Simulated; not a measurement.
# La2S2F2Ag2, r2SCAN: a self-consistent calculation at fixed positions

Program: an electronic-structure code (development build), plane waves with its own PAW datasets. The cell is a known structure type with other elements put in, at an estimated volume. It was generated, and needn't be a real material.

## Input

Lengths are in Å, energies in eV and positions fractional. Keys for the starting density, mixing and convergence are left out.

```yaml
crystal:
  lattice:
    - [4.089462, 0.0, 0.0]
    - [0.0, 4.089462, 0.0]
    - [0.0, 0.0, 9.113055]
  atoms:
    - { symbol: La, position: [0.25, 0.25, 0.13612] }
    - { symbol: La, position: [0.75, 0.75, 0.86388] }
    - { symbol: S, position: [0.25, 0.25, 0.69432] }
    - { symbol: S, position: [0.75, 0.75, 0.30568] }
    - { symbol: F, position: [0.75, 0.25, 0.0] }
    - { symbol: F, position: [0.25, 0.75, 0.0] }
    - { symbol: Ag, position: [0.75, 0.25, 0.5] }
    - { symbol: Ag, position: [0.25, 0.75, 0.5] }
kpoints:
  mp_grid: { grid: [5, 5, 2], shift: [0.5, 0.5, 0.0] }
magnetization:
  spin_polarized: false
scf:
  occupations: { method: fermi_dirac }
  lower_state_search: "off"
hamiltonian:
  pseudopotentials: { kind: paw }
  xc: r2scan
basis:
  ecutwfc: 500
```

## Result

- Free energy: -31177.7841 eV per cell, -3897.2230 eV per atom (its zero depends on the PAW datasets)
- Energy extrapolated to zero smearing: -31177.6929 eV per cell
- Valence electrons: 86
- k-points at the start of the run: 12
- Spin: not polarised

Electrons near each atom are the smooth valence density's integral over a sphere (radii in Å: La 1.40, S 1.32, F 0.96, Ag 1.40). The spheres may overlap, only waves up to 11 Å⁻¹ are summed, and the values aren't ionic charges.

| Atom | Electrons |
|---|---|
| La 1 | 8.22 |
| La 2 | 8.22 |
| S 3 | 5.31 |
| S 4 | 5.31 |
| F 5 | 6.82 |
| F 6 | 6.82 |
| Ag 7 | 18.07 |
| Ag 8 | 18.07 |

Long-wave Fourier components of the smooth valence density, as its integral over the cell times exp(-iG·r), in electrons:

| h k l | d, Å | Re | Im |
|---|---|---|---|
| 0 0 1 | 9.113 | -13.8 | 0.00 |
| 0 0 2 | 4.556 | 35.5 | 0.00 |
| 0 1 1 | 3.731 | -1.43 | 0.00 |
| 0 1 -1 | 3.731 | 1.43 | 0.00 |
| 1 0 1 | 3.731 | -1.43 | 0.00 |
| 1 0 -1 | 3.731 | 1.43 | 0.00 |
| 0 1 2 | 3.043 | -11.5 | 0.00 |
| 0 1 -2 | 3.043 | 11.5 | 0.00 |
| 1 0 2 | 3.043 | -11.5 | 0.00 |
| 1 0 -2 | 3.043 | 11.5 | 0.00 |
| 0 0 3 | 3.038 | -16.9 | 0.00 |
| 1 1 0 | 2.892 | 22.8 | 0.00 |
| 1 -1 0 | 2.892 | -22.8 | 0.00 |
| 1 1 1 | 2.756 | -16.4 | 0.00 |

This state isn't known to be the ground state.
